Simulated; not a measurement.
# GeCl6, r2SCAN: a self-consistent calculation at fixed positions

Program: an electronic-structure code (development build), plane waves with its own PAW datasets. The system is an isolated atom, molecule or cluster in a periodic box.

## Input

Lengths are in Å, energies in eV and positions fractional. Keys for the starting density, mixing and convergence are left out.

```yaml
crystal:
  lattice:
    - [12.523193, 0.0, 0.0]
    - [0.0, 13.303272, 0.0]
    - [0.0, 0.0, 13.027305]
  atoms:
    - { symbol: Ge, position: [0.506352893, 0.508743342, 0.496337007] }
    - { symbol: Cl, position: [0.428240728, 0.439606154, 0.360563678] }
    - { symbol: Cl, position: [0.402987409, 0.646915959, 0.475345532] }
    - { symbol: Cl, position: [0.576594882, 0.56281314, 0.639436322] }
    - { symbol: Cl, position: [0.599479767, 0.353084041, 0.507967679] }
    - { symbol: Cl, position: [0.624922068, 0.570335328, 0.402841321] }
    - { symbol: Cl, position: [0.375077932, 0.433656484, 0.594872966] }
kpoints:
  mp_grid: { grid: [1, 1, 1], shift: [0.0, 0.0, 0.0] }
magnetization:
  spin_polarized: false
scf:
  occupations: { method: fermi_dirac }
  lower_state_search: "off"
hamiltonian:
  pseudopotentials: { kind: paw }
  xc: r2scan
basis:
  ecutwfc: 500
```

## Result

- Free energy: -10806.3680 eV per cell, -1543.7669 eV per atom (its zero depends on the PAW datasets)
- Energy extrapolated to zero smearing: -10806.1744 eV per cell
- Valence electrons: 56
- k-points at the start of the run: 1
- Spin: not polarised

Electrons near each atom are the smooth valence density's integral over a sphere (radii in Å: Ge 1.40, Cl 1.28). The spheres may overlap, only waves up to 11 Å⁻¹ are summed, and the values aren't ionic charges.

| Atom | Electrons |
|---|---|
| Ge 1 | 13.59 |
| Cl 2 | 6.13 |
| Cl 3 | 6.12 |
| Cl 4 | 6.17 |
| Cl 5 | 6.07 |
| Cl 6 | 6.24 |
| Cl 7 | 6.09 |

Long-wave Fourier components of the smooth valence density, as its integral over the cell times exp(-iG·r), in electrons:

| h k l | d, Å | Re | Im |
|---|---|---|---|
| 0 1 0 | 13.303 | -46.5 | 0.98 |
| 0 0 1 | 13.027 | -46.7 | -1.07 |
| 1 0 0 | 12.523 | -46.0 | 0.80 |
| 0 1 1 | 9.308 | 38.8 | -0.06 |
| 0 1 -1 | 9.308 | 38.0 | -1.58 |
| 1 1 0 | 9.118 | 38.5 | -1.58 |
| 1 -1 0 | 9.118 | 38.6 | 0.26 |
| 1 0 1 | 9.028 | 38.5 | 0.25 |
| 1 0 -1 | 9.028 | 38.6 | -1.69 |
| 1 1 1 | 7.470 | -33.2 | 0.38 |
| 1 1 -1 | 7.470 | -33.6 | 2.42 |
| 1 -1 1 | 7.470 | -31.2 | -0.62 |
| 1 -1 -1 | 7.470 | -30.3 | 0.21 |
| 0 2 0 | 6.652 | 25.7 | -1.70 |

This state isn't known to be the ground state.
